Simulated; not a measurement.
# Se3Ag4Cd4, PBE: a self-consistent calculation at fixed positions

Program: an electronic-structure code (development build), plane waves with its own PAW datasets. The cell is a crystal's, with a point defect. It was generated, and needn't be a real material.

## Input

Lengths are in Å, energies in eV and positions fractional. Keys for the starting density, mixing and convergence are left out.

```yaml
crystal:
  lattice:
    - [7.32661, -0.02508, -0.016717]
    - [-0.015558, 4.609406, -0.02613]
    - [-0.019432, -0.048963, 8.349185]
  atoms:
    - { symbol: Se, position: [0.348746, 0.255784, 0.123808] }
    - { symbol: Se, position: [0.822414, 0.302679, 0.380165] }
    - { symbol: Se, position: [0.727136, 0.67029, 0.892936] }
    - { symbol: Ag, position: [0.680193, 0.172917, 0.085324] }
    - { symbol: Ag, position: [0.785548, 0.734498, 0.573555] }
    - { symbol: Ag, position: [0.160147, 0.303311, 0.416172] }
    - { symbol: Ag, position: [0.360864, 0.764014, 0.907616] }
    - { symbol: Cd, position: [0.520796, 0.344507, 0.692194] }
    - { symbol: Cd, position: [0.941617, 0.773309, 0.184505] }
    - { symbol: Cd, position: [0.987719, 0.268298, 0.820868] }
    - { symbol: Cd, position: [0.475579, 0.753161, 0.357619] }
kpoints:
  mp_grid: { grid: [3, 4, 2], shift: [0.5, 0.5, 0.5] }
magnetization:
  spin_polarized: false
scf:
  occupations: { method: fermi_dirac }
  lower_state_search: "off"
hamiltonian:
  pseudopotentials: { kind: paw }
  xc: pbe
basis:
  ecutwfc: 420
```

## Result

- Free energy: -79785.6605 eV per cell, -7253.2419 eV per atom (its zero depends on the PAW datasets)
- Energy extrapolated to zero smearing: -79785.5913 eV per cell
- Valence electrons: 204
- k-points at the start of the run: 12
- Spin: not polarised

Electrons near each atom are the smooth valence density's integral over a sphere (radii in Å: Se 1.40, Ag 1.40, Cd 1.40). The spheres may overlap, only waves up to 11 Å⁻¹ are summed, and the values aren't ionic charges.

| Atom | Electrons |
|---|---|
| Se 1 | 14.92 |
| Se 2 | 15.01 |
| Se 3 | 15.01 |
| Ag 4 | 18.09 |
| Ag 5 | 18.01 |
| Ag 6 | 17.95 |
| Ag 7 | 17.88 |
| Cd 8 | 18.63 |
| Cd 9 | 18.60 |
| Cd 10 | 18.58 |
| Cd 11 | 18.59 |

Long-wave Fourier components of the smooth valence density, as its integral over the cell times exp(-iG·r), in electrons:

| h k l | d, Å | Re | Im |
|---|---|---|---|
| 0 0 1 | 8.349 | 7.57 | -9.21 |
| 1 0 0 | 7.326 | -10.6 | 28.2 |
| 1 0 -1 | 5.519 | 0.45 | 4.09 |
| 1 0 1 | 5.494 | -14.2 | -9.38 |
| 0 1 0 | 4.609 | -17.6 | -9.05 |
| 0 0 2 | 4.174 | -2.46 | 19.9 |
| 0 1 -1 | 4.055 | 13.6 | 16.6 |
| 0 1 1 | 4.015 | 13.7 | -11.2 |
| 1 -1 0 | 3.913 | 15.1 | 9.42 |
| 1 1 0 | 3.889 | -12.3 | -13.1 |
| 2 0 0 | 3.663 | 1.33 | 27.1 |
| 1 0 -2 | 3.634 | -22.6 | -6.36 |
| 1 0 2 | 3.620 | 11.2 | 10.6 |
| 1 -1 1 | 3.553 | -14.3 | -1.22 |

This state isn't known to be the ground state.
